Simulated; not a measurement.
# Ru2PrSi2, r2SCAN: a self-consistent calculation at fixed positions

Program: an electronic-structure code (development build), plane waves with its own PAW datasets. The cell is a known structure type with other elements put in, at an estimated volume. It was generated, and needn't be a real material.

## Input

Lengths are in Å, energies in eV and positions fractional. Keys for the starting density, mixing and convergence are left out.

```yaml
crystal:
  lattice:
    - [0.0, 4.211772, 0.0]
    - [4.211772, 0.0, 0.0]
    - [2.105886, 2.105886, -4.883473]
  atoms:
    - { symbol: Ru, position: [0.75, 0.25, 0.5] }
    - { symbol: Ru, position: [0.25, 0.75, 0.5] }
    - { symbol: Pr, position: [0.0, 0.0, 0.0] }
    - { symbol: Si, position: [0.371, 0.371, 0.258] }
    - { symbol: Si, position: [0.629, 0.629, 0.742] }
kpoints:
  mp_grid: { grid: [5, 5, 4], shift: [0.0, 0.0, 0.5] }
magnetization:
  spin_polarized: false
scf:
  occupations: { method: methfessel_paxton, width: 0.1404 }
  lower_state_search: standard
hamiltonian:
  pseudopotentials: { kind: paw }
  xc: r2scan
basis:
  ecutwfc: 500
```

## Result

- Free energy: -20011.5505 eV per cell, -4002.3101 eV per atom (its zero depends on the PAW datasets)
- Energy extrapolated to zero smearing: -20011.5453 eV per cell
- Valence electrons: 53
- k-points at the start of the run: 30
- Spin: not polarised

Electrons near each atom are the smooth valence density's integral over a sphere (radii in Å: Ru 1.40, Pr 1.40, Si 1.40). The spheres may overlap, only waves up to 11 Å⁻¹ are summed, and the values aren't ionic charges.

| Atom | Electrons |
|---|---|
| Ru 1 | 15.40 |
| Ru 2 | 15.40 |
| Pr 3 | 10.37 |
| Si 4 | 3.86 |
| Si 5 | 3.86 |

Long-wave Fourier components of the smooth valence density, as its integral over the cell times exp(-iG·r), in electrons:

| h k l | d, Å | Re | Im |
|---|---|---|---|
| 0 0 1 | 4.883 | -17.5 | 0.00 |
| 0 1 0 | 3.868 | 4.94 | 0.00 |
| 0 1 1 | 3.868 | 4.94 | 0.00 |
| 1 0 0 | 3.868 | 4.94 | 0.00 |
| 1 0 1 | 3.868 | 4.94 | 0.00 |
| 1 1 1 | 2.978 | -11.7 | 0.00 |
| 1 -1 0 | 2.978 | -11.7 | 0.00 |
| 0 1 2 | 2.576 | 5.26 | 0.00 |
| 0 1 -1 | 2.576 | 5.26 | 0.00 |
| 1 0 2 | 2.576 | 5.26 | 0.00 |
| 1 0 -1 | 2.576 | 5.26 | 0.00 |
| 1 1 0 | 2.543 | 20.3 | 0.00 |
| 1 1 2 | 2.543 | 20.3 | 0.00 |
| 1 -1 1 | 2.543 | 20.3 | 0.00 |

This state isn't known to be the ground state.
